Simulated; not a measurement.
# Cs2TeBr6, r2SCAN: a self-consistent calculation at fixed positions

Program: an electronic-structure code (development build), plane waves with its own PAW datasets. The cell is a slab in vacuum. It was generated, and needn't be a real material.

## Input

Lengths are in Å, energies in eV and positions fractional. Keys for the starting density, mixing and convergence are left out.

```yaml
crystal:
  lattice:
    - [10.919495, 0.0, 0.0]
    - [0.41769, 7.54714, 0.0]
    - [0.0, 0.0, 12.461548]
  atoms:
    - { symbol: Cs, position: [0.644515, 0.87999, 0.259146] }
    - { symbol: Cs, position: [0.124839, 0.884732, 0.241948] }
    - { symbol: Te, position: [0.409281, 0.37797, 0.241348] }
    - { symbol: Br, position: [0.376575, 0.622041, 0.096264] }
    - { symbol: Br, position: [0.882184, 0.129299, 0.085523] }
    - { symbol: Br, position: [0.86547, 0.659309, 0.077343] }
    - { symbol: Br, position: [0.393817, 0.171803, 0.082369] }
    - { symbol: Br, position: [0.627699, 0.375872, 0.238135] }
    - { symbol: Br, position: [0.122648, 0.359502, 0.217544] }
kpoints:
  mp_grid: { grid: [2, 3, 1], shift: [0.0, 0.0, 0.0] }
magnetization:
  spin_polarized: false
scf:
  occupations: { method: fermi_dirac, width: 0.0304 }
  lower_state_search: "off"
hamiltonian:
  pseudopotentials: { kind: paw }
  xc: r2scan
basis:
  ecutwfc: 500
```

## Result

- Free energy: -35129.5813 eV per cell, -3903.2868 eV per atom (its zero depends on the PAW datasets)
- Energy extrapolated to zero smearing: -35129.5623 eV per cell
- Valence electrons: 76
- k-points at the start of the run: 4
- Spin: not polarised

Electrons near each atom are the smooth valence density's integral over a sphere (radii in Å: Cs 1.40, Te 1.40, Br 1.40). The spheres may overlap, only waves up to 11 Å⁻¹ are summed, and the values aren't ionic charges.

| Atom | Electrons |
|---|---|
| Cs 1 | 6.67 |
| Cs 2 | 6.67 |
| Te 3 | 14.00 |
| Br 4 | 6.05 |
| Br 5 | 5.93 |
| Br 6 | 5.93 |
| Br 7 | 6.05 |
| Br 8 | 6.15 |
| Br 9 | 6.01 |

Long-wave Fourier components of the smooth valence density, as the integral over the cell of the density times exp(-iG·r), in electrons:

| h k l | d, Å | Re | Im |
|---|---|---|---|
| 0 0 1 | 12.461 | 26.2 | -58.5 |
| 1 0 0 | 10.903 | -11.9 | -6.48 |
| 1 0 1 | 8.206 | -6.75 | 11.4 |
| 1 0 -1 | 8.206 | 7.53 | -12.3 |
| 0 1 0 | 7.547 | -8.73 | -9.89 |
| 0 1 1 | 6.455 | -11.2 | 6.17 |
| 0 1 -1 | 6.455 | 7.25 | -10.3 |
| 1 1 0 | 6.372 | 3.57 | 16.0 |
| 0 0 2 | 6.231 | -26.8 | -24.9 |
| 1 -1 0 | 6.051 | 17.5 | -2.08 |
| 1 1 1 | 5.674 | 14.2 | -1.01 |
| 1 1 -1 | 5.674 | -13.8 | 6.85 |
| 2 0 0 | 5.451 | 5.14 | 10.3 |
| 1 -1 1 | 5.443 | 1.51 | -15.5 |

This state isn't known to be the ground state.
